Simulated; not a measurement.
# SnBr2, r2SCAN: a self-consistent calculation at fixed positions

Program: an electronic-structure code (development build), plane waves with its own PAW datasets. The cell is a known structure type with other elements put in, at an estimated volume. It was generated, and needn't be a real material.

## Input

Lengths are in Å, energies in eV and positions fractional. Keys for the starting density, mixing and convergence are left out.

```yaml
crystal:
  lattice:
    - [4.025425, 0.0, 0.0]
    - [-2.012712, 3.486122, 0.0]
    - [-2.012712, 1.162037, 6.555709]
  atoms:
    - { symbol: Sn, position: [0.0, 0.0, 0.0] }
    - { symbol: Br, position: [0.58913, 0.41087, 0.7674] }
    - { symbol: Br, position: [0.41087, 0.58913, 0.2326] }
kpoints:
  mp_grid: { grid: [5, 5, 3], shift: [0.0, 0.0, 0.0] }
magnetization:
  spin_polarized: false
scf:
  occupations: { method: tetrahedron }
  lower_state_search: "off"
hamiltonian:
  pseudopotentials: { kind: paw }
  xc: r2scan
basis:
  ecutwfc: 500
```

## Result

- Free energy: -11625.9790 eV per cell, -3875.3263 eV per atom (its zero depends on the PAW datasets)
- Valence electrons: 28
- k-points at the start of the run: 24
- Spin: not polarised

Electrons near each atom are the smooth valence density's integral over a sphere (radii in Å: Sn 1.40, Br 1.40). The spheres may overlap, only waves up to 11 Å⁻¹ are summed, and the values aren't ionic charges.

| Atom | Electrons |
|---|---|
| Sn 1 | 12.17 |
| Br 2 | 6.17 |
| Br 3 | 6.17 |

Long-wave Fourier components of the smooth valence density, as the integral over the cell of the density times exp(-iG·r), in electrons:

| h k l | d, Å | Re | Im |
|---|---|---|---|
| 0 0 1 | 6.556 | 13.3 | 0.00 |
| 0 1 0 | 3.433 | 2.95 | 0.00 |
| 1 0 0 | 3.433 | 2.95 | 0.00 |
| 1 -1 -1 | 3.433 | 2.95 | 0.00 |
| 0 1 1 | 3.286 | 11.6 | 0.00 |
| 1 -1 0 | 3.286 | 11.6 | 0.00 |
| 1 0 -1 | 3.286 | 11.6 | 0.00 |
| 0 0 2 | 3.278 | 2.26 | 0.00 |
| 0 1 -1 | 2.844 | 4.52 | 0.00 |
| 1 0 1 | 2.844 | 4.52 | 0.00 |
| 1 -1 -2 | 2.844 | 4.52 | 0.00 |
| 0 1 2 | 2.609 | 11.3 | 0.00 |
| 1 0 -2 | 2.609 | 11.3 | 0.00 |
| 1 -1 1 | 2.609 | 11.3 | 0.00 |

This state isn't known to be the ground state.
